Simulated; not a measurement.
# Co7Mo6, a composed functional: a self-consistent calculation at fixed positions

Program: an electronic-structure code (development build), plane waves with its own PAW datasets. The cell is strained, with displaced atoms. It was generated, and needn't be a real material.

## Input

Lengths are in Å, energies in eV and positions fractional. Keys for the starting density, mixing and convergence are left out.

```yaml
crystal:
  lattice:
    - [2.380798, 4.025795, 0.034165]
    - [-2.37568, 4.02284, 0.001104]
    - [0.057573, -2.646369, 8.426763]
  atoms:
    - { symbol: Co, position: [0.080473, 0.085846, 0.766572] }
    - { symbol: Co, position: [0.594205, 0.093252, 0.766173] }
    - { symbol: Co, position: [0.088666, 0.578624, 0.765704] }
    - { symbol: Co, position: [0.417706, 0.912941, 0.231198] }
    - { symbol: Co, position: [0.91231, 0.916128, 0.228502] }
    - { symbol: Co, position: [0.903874, 0.413822, 0.22962] }
    - { symbol: Mo, position: [0.168602, 0.158647, 0.490721] }
    - { symbol: Mo, position: [0.828383, 0.830721, 0.505207] }
    - { symbol: Co, position: [0.010459, 0.993261, 0.998916] }
    - { symbol: Mo, position: [0.444835, 0.437608, 0.358715] }
    - { symbol: Mo, position: [0.544776, 0.553576, 0.644882] }
    - { symbol: Mo, position: [0.341137, 0.343934, 0.04955] }
    - { symbol: Mo, position: [0.640017, 0.655616, 0.951719] }
kpoints:
  mp_grid: { grid: [5, 5, 2], shift: [0.5, 0.0, 0.5] }
magnetization:
  spin_polarized: false
scf:
  occupations: { method: fermi_dirac }
  lower_state_search: "off"
hamiltonian:
  pseudopotentials: { kind: paw }
  xc: { exchange: rpbe, correlation: pbe }
basis:
  ecutwfc: 420
```

## Result

- Free energy: -65695.2424 eV per cell, -5053.4802 eV per atom (its zero depends on the PAW datasets)
- Energy extrapolated to zero smearing: -65694.9831 eV per cell
- Valence electrons: 203
- k-points at the start of the run: 25
- Spin: not polarised

Electrons near each atom are the smooth valence density's integral over a sphere (radii in Å: Co 1.39, Mo 1.40). The spheres may overlap, only waves up to 11 Å⁻¹ are summed, and the values aren't ionic charges.

| Atom | Electrons |
|---|---|
| Co 1 | 17.37 |
| Co 2 | 17.34 |
| Co 3 | 17.32 |
| Co 4 | 17.37 |
| Co 5 | 17.32 |
| Co 6 | 17.31 |
| Mo 7 | 12.91 |
| Mo 8 | 12.92 |
| Co 9 | 17.18 |
| Mo 10 | 13.10 |
| Mo 11 | 13.14 |
| Mo 12 | 12.72 |
| Mo 13 | 12.73 |

Long-wave Fourier components of the smooth valence density, as its integral over the cell times exp(-iG·r), in electrons:

| h k l | d, Å | Re | Im |
|---|---|---|---|
| 0 0 1 | 8.438 | 10.2 | 0.01 |
| 0 0 2 | 4.219 | -37.7 | -1.48 |
| 1 0 0 | 4.055 | 17.5 | -0.13 |
| 0 1 0 | 4.035 | 18.8 | -0.80 |
| 1 1 -1 | 3.969 | 18.5 | -3.09 |
| 0 1 -1 | 3.903 | 3.47 | 1.63 |
| 1 0 -1 | 3.879 | 3.71 | -1.42 |
| 1 1 0 | 3.845 | 1.50 | 0.08 |
| 1 0 1 | 3.465 | 13.1 | 0.10 |
| 0 1 1 | 3.425 | 12.6 | -0.31 |
| 1 1 -2 | 3.382 | 12.2 | -1.67 |
| 0 1 -2 | 3.195 | -6.14 | 1.99 |
| 1 1 1 | 3.164 | -4.69 | 0.63 |
| 1 0 -2 | 3.159 | -6.99 | -2.20 |

This state isn't known to be the ground state.
